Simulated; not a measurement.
# SBeO4, r2SCAN: a self-consistent calculation at fixed positions

Program: an electronic-structure code (development build), plane waves with its own PAW datasets. The cell is disordered. It was generated, and needn't be a real material.

## Input

Lengths are in Å, energies in eV and positions fractional. Keys for the starting density, mixing and convergence are left out.

```yaml
crystal:
  lattice:
    - [5.169778, -0.318835, -0.062364]
    - [0.231521, 4.166609, -0.749456]
    - [0.250629, -0.217241, 3.586616]
  atoms:
    - { symbol: S, position: [0.220647, 0.109971, 0.873686] }
    - { symbol: Be, position: [0.721871, 0.291622, 0.887105] }
    - { symbol: O, position: [0.485957, 0.87198, 0.283914] }
    - { symbol: O, position: [0.035738, 0.560395, 0.558839] }
    - { symbol: O, position: [0.435254, 0.417584, 0.444552] }
    - { symbol: O, position: [0.896011, 0.935843, 0.309278] }
kpoints:
  mp_grid: { grid: [4, 5, 5], shift: [0.0, 0.0, 0.0] }
magnetization:
  spin_polarized: false
scf:
  occupations: { method: fermi_dirac, width: 0.0255 }
  lower_state_search: "off"
hamiltonian:
  pseudopotentials: { kind: paw }
  xc: r2scan
basis:
  ecutwfc: 500
```

## Result

- Free energy: -3254.3303 eV per cell, -542.3884 eV per atom (its zero depends on the PAW datasets)
- Energy extrapolated to zero smearing: -3254.3258 eV per cell
- Valence electrons: 32
- k-points at the start of the run: 51
- Spin: not polarised

Electrons near each atom are the smooth valence density's integral over a sphere (radii in Å: S 1.32, Be 1.31, O 0.95). The spheres may overlap, only waves up to 11 Å⁻¹ are summed, and the values aren't ionic charges.

| Atom | Electrons |
|---|---|
| S 1 | 4.63 |
| Be 2 | 0.83 |
| O 3 | 5.22 |
| O 4 | 5.22 |
| O 5 | 5.27 |
| O 6 | 5.25 |

Long-wave Fourier components of the smooth valence density, as the integral over the cell of the density times exp(-iG·r), in electrons:

| h k l | d, Å | Re | Im |
|---|---|---|---|
| 1 0 0 | 5.170 | -0.12 | -3.80 |
| 0 1 0 | 4.124 | 1.62 | 2.09 |
| 0 0 1 | 3.497 | -9.12 | -6.45 |
| 1 1 0 | 3.241 | -2.56 | 4.25 |
| 1 -1 0 | 3.208 | 2.68 | 1.07 |
| 0 1 -1 | 3.037 | 1.92 | 3.60 |
| 1 0 1 | 2.984 | 3.08 | 4.20 |
| 1 0 -1 | 2.817 | -3.32 | -3.83 |
| 1 -1 1 | 2.673 | 4.59 | -3.28 |
| 2 0 0 | 2.585 | 9.34 | 4.94 |
| 1 1 -1 | 2.568 | -1.62 | -4.62 |
| 0 1 1 | 2.407 | 8.53 | -6.03 |
| 1 1 1 | 2.224 | 1.23 | -6.91 |
| 2 1 0 | 2.201 | -2.60 | 5.48 |

This state isn't known to be the ground state.
